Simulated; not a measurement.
# ClCs, a composed functional: a self-consistent calculation at fixed positions

Program: an electronic-structure code (development build), plane waves with its own PAW datasets. The system is an isolated atom, molecule or cluster in a periodic box.

## Input

Lengths are in Å, energies in eV and positions fractional. Keys for the starting density, mixing and convergence are left out.

```yaml
crystal:
  lattice:
    - [11.56474, 0.0, 0.0]
    - [0.0, 12.604135, 0.0]
    - [0.0, 0.0, 11.053961]
  atoms:
    - { symbol: Cl, position: [0.644311, 0.773714, 0.543943] }
    - { symbol: Cs, position: [0.643159, 0.517357, 0.393261] }
kpoints:
  mp_grid: { grid: [1, 1, 1], shift: [0.0, 0.0, 0.0] }
magnetization:
  spin_polarized: false
scf:
  occupations: { method: fermi_dirac }
  lower_state_search: "off"
hamiltonian:
  pseudopotentials: { kind: paw }
  xc: { exchange: { pbe: 0.14, b88: 0.86 }, correlation: pbesol }
basis:
  ecutwfc: 420
```

## Result

- Free energy: -6789.0069 eV per cell, -3394.5035 eV per atom (its zero depends on the PAW datasets)
- Energy extrapolated to zero smearing: -6789.0069 eV per cell
- Valence electrons: 16
- k-points at the start of the run: 1
- Spin: not polarised

Electrons near each atom are the smooth valence density's integral over a sphere (radii in Å: Cl 1.28, Cs 1.40). The spheres may overlap, only waves up to 11 Å⁻¹ are summed, and the values aren't ionic charges.

| Atom | Electrons |
|---|---|
| Cl 1 | 6.13 |
| Cs 2 | 6.66 |

Long-wave Fourier components of the smooth valence density, as its integral over the cell times exp(-iG·r), in electrons:

| h k l | d, Å | Re | Im |
|---|---|---|---|
| 0 1 0 | 12.604 | -6.59 | 8.23 |
| 1 0 0 | 11.565 | -9.31 | 11.8 |
| 0 0 1 | 11.054 | -13.0 | -2.74 |
| 1 1 0 | 8.521 | -2.25 | -9.61 |
| 1 -1 0 | 8.521 | 9.94 | -0.05 |
| 0 1 1 | 8.311 | 3.21 | -2.60 |
| 0 1 -1 | 8.311 | 6.02 | -12.0 |
| 1 0 1 | 7.991 | 9.57 | -8.02 |
| 1 0 -1 | 7.991 | 5.59 | -11.2 |
| 1 1 1 | 6.749 | 0.08 | 3.84 |
| 1 1 -1 | 6.749 | 5.35 | 11.4 |
| 1 -1 1 | 6.749 | -12.4 | -2.55 |
| 1 -1 -1 | 6.749 | -3.84 | 0.83 |
| 0 2 0 | 6.302 | 0.15 | 0.44 |

This state isn't known to be the ground state.
